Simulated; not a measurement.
# Rb2P2, a composed functional: a self-consistent calculation at fixed positions

Program: an electronic-structure code (development build), plane waves with its own PAW datasets. The cell is a known structure type with other elements put in, at an estimated volume. It was generated, and needn't be a real material.

## Input

Lengths are in Å, energies in eV and positions fractional. Keys for the starting density, mixing and convergence are left out.

```yaml
crystal:
  lattice:
    - [0.0, 4.043191, 0.0]
    - [4.043191, 0.0, 0.0]
    - [2.021596, 2.021596, -6.914707]
  atoms:
    - { symbol: Rb, position: [0.0, 0.0, 0.0] }
    - { symbol: Rb, position: [0.75, 0.25, 0.5] }
    - { symbol: P, position: [0.5, 0.5, 0.0] }
    - { symbol: P, position: [0.25, 0.75, 0.5] }
kpoints:
  mp_grid: { grid: [5, 5, 3], shift: [0.0, 0.0, 0.5] }
magnetization:
  spin_polarized: false
scf:
  occupations: { method: fermi_dirac, width: 0.0279 }
  lower_state_search: "off"
hamiltonian:
  pseudopotentials: { kind: paw }
  xc: { exchange: r2scan, correlation: pbe }
basis:
  ecutwfc: 500
```

## Result

- Free energy: -8068.6643 eV per cell, -2017.1661 eV per atom (its zero depends on the PAW datasets)
- Energy extrapolated to zero smearing: -8068.6520 eV per cell
- Valence electrons: 28
- k-points at the start of the run: 24
- Spin: not polarised

Electrons near each atom are the smooth valence density's integral over a sphere (radii in Å: Rb 1.40, P 1.39). The spheres may overlap, only waves up to 11 Å⁻¹ are summed, and the values aren't ionic charges.

| Atom | Electrons |
|---|---|
| Rb 1 | 7.61 |
| Rb 2 | 7.61 |
| P 3 | 4.15 |
| P 4 | 4.15 |

Long-wave Fourier components of the smooth valence density, as its integral over the cell times exp(-iG·r), in electrons:

| h k l | d, Å | Re | Im |
|---|---|---|---|
| 0 1 0 | 3.881 | 2.64 | -2.64 |
| 1 0 0 | 3.881 | 2.64 | 2.64 |
| 0 1 1 | 3.881 | 2.64 | 2.64 |
| 1 0 1 | 3.881 | 2.64 | -2.64 |
| 0 0 2 | 3.457 | 14.4 | 0.00 |
| 0 1 2 | 3.040 | 2.50 | -2.50 |
| 0 1 -1 | 3.040 | 2.50 | 2.50 |
| 1 0 2 | 3.040 | 2.50 | 2.50 |
| 1 0 -1 | 3.040 | 2.50 | -2.50 |
| 1 1 2 | 2.642 | 9.34 | 0.00 |
| 1 -1 1 | 2.642 | 9.34 | 0.00 |
| 1 -1 -1 | 2.642 | 9.34 | 0.00 |
| 1 1 0 | 2.642 | 9.34 | 0.00 |
| 0 1 3 | 2.283 | 1.97 | 1.97 |

This state isn't known to be the ground state.
